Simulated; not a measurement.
# NaBeCs2Cl6, a composed functional: a self-consistent calculation at fixed positions

Program: an electronic-structure code (development build), plane waves with its own PAW datasets. The cell is a known structure type with other elements put in, at an estimated volume. It was generated, and needn't be a real material.

## Input

Lengths are in Å, energies in eV and positions fractional. Keys for the starting density, mixing and convergence are left out.

```yaml
crystal:
  lattice:
    - [0.0, 5.351346, 5.351346]
    - [5.351346, 0.0, 5.351346]
    - [5.351346, 5.351346, 0.0]
  atoms:
    - { symbol: Na, position: [0.0, 0.0, 0.0] }
    - { symbol: Be, position: [0.5, 0.5, 0.5] }
    - { symbol: Cs, position: [0.25, 0.25, 0.25] }
    - { symbol: Cs, position: [0.75, 0.75, 0.75] }
    - { symbol: Cl, position: [0.7477, 0.2523, 0.2523] }
    - { symbol: Cl, position: [0.2523, 0.7477, 0.2523] }
    - { symbol: Cl, position: [0.2523, 0.7477, 0.7477] }
    - { symbol: Cl, position: [0.7477, 0.2523, 0.7477] }
    - { symbol: Cl, position: [0.2523, 0.2523, 0.7477] }
    - { symbol: Cl, position: [0.7477, 0.7477, 0.2523] }
kpoints:
  mp_grid: { grid: [3, 3, 3], shift: [0.0, 0.0, 0.0] }
magnetization:
  spin_polarized: false
scf:
  occupations: { method: fermi_dirac }
  lower_state_search: "off"
hamiltonian:
  pseudopotentials: { kind: paw }
  xc: { exchange: r2scan, correlation: pbesol }
basis:
  ecutwfc: 500
```

## Result

- Free energy: -19510.9216 eV per cell, -1951.0922 eV per atom (its zero depends on the PAW datasets)
- Energy extrapolated to zero smearing: -19510.7823 eV per cell
- Valence electrons: 71
- k-points at the start of the run: 4
- Spin: not polarised

Electrons near each atom are the smooth valence density's integral over a sphere (radii in Å: Na 1.40, Be 1.31, Cs 1.40, Cl 1.28). The spheres may overlap, only waves up to 11 Å⁻¹ are summed, and the values aren't ionic charges.

| Atom | Electrons |
|---|---|
| Na 1 | 8.31 |
| Be 2 | 0.83 |
| Cs 3 | 6.68 |
| Cs 4 | 6.68 |
| Cl 5 | 6.16 |
| Cl 6 | 6.16 |
| Cl 7 | 6.16 |
| Cl 8 | 6.16 |
| Cl 9 | 6.16 |
| Cl 10 | 6.16 |

Long-wave Fourier components of the smooth valence density, as its integral over the cell times exp(-iG·r), in electrons:

| h k l | d, Å | Re | Im |
|---|---|---|---|
| 0 0 1 | 6.179 | 6.38 | 0.00 |
| 0 1 0 | 6.179 | 6.38 | 0.00 |
| 1 0 0 | 6.179 | 6.38 | 0.00 |
| 1 1 1 | 6.179 | 6.38 | 0.00 |
| 0 1 1 | 5.351 | 8.17 | 0.00 |
| 1 0 1 | 5.351 | 8.17 | 0.00 |
| 1 1 0 | 5.351 | 8.17 | 0.00 |
| 0 1 -1 | 3.784 | 7.17 | 0.00 |
| 1 0 -1 | 3.784 | 7.17 | 0.00 |
| 1 1 2 | 3.784 | 7.17 | 0.00 |
| 1 2 1 | 3.784 | 7.17 | 0.00 |
| 1 -1 0 | 3.784 | 7.17 | 0.00 |
| 2 1 1 | 3.784 | 7.17 | 0.00 |
| 0 1 2 | 3.227 | 6.65 | 0.00 |

This state isn't known to be the ground state.
